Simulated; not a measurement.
# VNaO2, LDA with spin-orbit coupling: a self-consistent calculation at fixed positions

Program: an electronic-structure code (development build), plane waves with its own PAW datasets. The cell is a crystal's, with a point defect. It was generated, and needn't be a real material.

## Input

Lengths are in Å, energies in eV and positions fractional. Keys for the starting density, mixing and convergence are left out.

```yaml
crystal:
  lattice:
    - [3.119574, 0.001275, -0.006189]
    - [-1.558682, 2.704966, 0.00235]
    - [-0.011339, -1.805205, 5.373096]
  atoms:
    - { symbol: V, position: [0.443629, 0.988594, 0.499149], spin: 2, spin_axis: [-0.002, -0.31848, 0.94793] }
    - { symbol: Na, position: [0.988627, 0.996392, 0.012933] }
    - { symbol: O, position: [0.342051, 0.599421, 0.803595] }
    - { symbol: O, position: [0.777129, 0.456568, 0.25175] }
kpoints:
  mp_grid: { grid: [7, 7, 4], shift: [0.5, 0.0, 0.0] }
magnetization:
  noncollinear: true
  spin_orbit: true
scf:
  occupations: { method: fermi_dirac }
hamiltonian:
  pseudopotentials: { kind: paw_fr }
  xc: lda
basis:
  ecutwfc: 420
```

## Result

- Free energy: -5437.8365 eV per cell, -1359.4591 eV per atom (its zero depends on the PAW datasets)
- Energy extrapolated to zero smearing: -5437.7953 eV per cell
- Valence electrons: 34
- k-points at the start of the run: 196
- Spin: spinor wavefunctions
- Total spin moment of the cell: about (0.0, -0.6, 1.9) μB

Electrons near each atom are the smooth valence density's integral over a sphere (radii in Å: V 1.40, Na 1.40, O 0.95). The spheres may overlap, only waves up to 11 Å⁻¹ are summed, and the values aren't ionic charges. The spin moments are the program's own, under a smooth weight round each atom that overlaps its neighbours', so an atom can show some of a neighbour's spin and they needn't add up to the total.

| Atom | Electrons | Spin moment (x, y, z), μB |
|---|---|---|
| V 1 | 11.85 | 0.00, -0.52, 1.55 |
| Na 2 | 9.15 | 0.00, 0.00, 0.01 |
| O 3 | 5.52 | 0.00, -0.01, 0.04 |
| O 4 | 5.57 | 0.00, -0.04, 0.12 |

Long-wave Fourier components of the smooth valence density, as the integral over the cell of the density times exp(-iG·r), in electrons:

| h k l | d, Å | Re | Im |
|---|---|---|---|
| 0 0 1 | 5.373 | -1.13 | -0.97 |
| 0 0 2 | 2.686 | 6.53 | 1.74 |
| 0 1 -1 | 2.668 | 1.12 | 0.15 |
| 1 -1 0 | 2.666 | -2.84 | -1.41 |
| 1 0 0 | 2.665 | -2.26 | -1.56 |
| 1 0 -1 | 2.566 | 5.27 | 5.05 |
| 0 1 0 | 2.564 | 6.50 | 1.92 |
| 1 -1 1 | 2.559 | 5.87 | 4.76 |
| 1 -1 -1 | 2.247 | 18.3 | 2.35 |
| 0 1 -2 | 2.247 | 18.8 | 2.62 |
| 1 0 1 | 2.241 | 17.3 | -1.13 |
| 1 0 -2 | 2.075 | -1.06 | -0.77 |
| 0 1 1 | 2.072 | -3.88 | 0.44 |
| 1 -1 2 | 2.067 | -0.68 | -2.11 |

This state isn't known to be the ground state.
